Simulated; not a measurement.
# H2Cr2Mg, r2SCAN: a self-consistent calculation at fixed positions

Program: an electronic-structure code (development build), plane waves with its own PAW datasets. The cell is a known structure type with other elements put in, at an estimated volume. It was generated, and needn't be a real material.

## Input

Lengths are in Å, energies in eV and positions fractional. Keys for the starting density, mixing and convergence are left out.

```yaml
crystal:
  lattice:
    - [3.272074, 0.0, 0.0]
    - [-1.636037, 2.833702, 0.0]
    - [0.0, 0.0, 5.636262]
  atoms:
    - { symbol: H, position: [0.33333, 0.66667, 0.3773] }
    - { symbol: H, position: [0.66667, 0.33333, 0.6227] }
    - { symbol: Cr, position: [0.33333, 0.66667, 0.7346] }
    - { symbol: Cr, position: [0.66667, 0.33333, 0.2654] }
    - { symbol: Mg, position: [0.0, 0.0, 0.0] }
kpoints:
  mp_grid: { grid: [6, 6, 3], shift: [0.0, 0.0, 0.0] }
magnetization:
  spin_polarized: false
scf:
  occupations: { method: fermi_dirac }
  lower_state_search: "off"
hamiltonian:
  pseudopotentials: { kind: paw }
  xc: r2scan
basis:
  ecutwfc: 500
```

## Result

- Free energy: -8717.8311 eV per cell, -1743.5662 eV per atom (its zero depends on the PAW datasets)
- Energy extrapolated to zero smearing: -8717.7304 eV per cell
- Valence electrons: 40
- k-points at the start of the run: 17
- Spin: not polarised

Electrons near each atom are the smooth valence density's integral over a sphere (radii in Å: H 0.66, Cr 1.40, Mg 1.40). The spheres may overlap, only waves up to 11 Å⁻¹ are summed, and the values aren't ionic charges.

| Atom | Electrons |
|---|---|
| H 1 | 0.64 |
| H 2 | 0.64 |
| Cr 3 | 13.24 |
| Cr 4 | 13.24 |
| Mg 5 | 9.80 |

Long-wave Fourier components of the smooth valence density, as its integral over the cell times exp(-iG·r), in electrons:

| h k l | d, Å | Re | Im |
|---|---|---|---|
| 0 0 1 | 5.636 | 5.23 | 0.00 |
| 0 1 0 | 2.834 | -2.63 | 0.00 |
| 1 0 0 | 2.834 | -2.63 | 0.00 |
| 1 -1 0 | 2.834 | -2.63 | 0.00 |
| 0 0 2 | 2.818 | -10.6 | 0.00 |
| 0 1 1 | 2.532 | -5.78 | 0.00 |
| 0 1 -1 | 2.532 | 21.2 | 0.00 |
| 1 0 1 | 2.532 | 21.2 | 0.00 |
| 1 0 -1 | 2.532 | -5.78 | 0.00 |
| 1 -1 1 | 2.532 | -5.78 | 0.00 |
| 1 -1 -1 | 2.532 | 21.2 | 0.00 |
| 0 1 2 | 1.998 | 13.7 | 0.00 |
| 0 1 -2 | 1.998 | 10.7 | 0.00 |
| 1 0 2 | 1.998 | 10.7 | 0.00 |

This state isn't known to be the ground state.
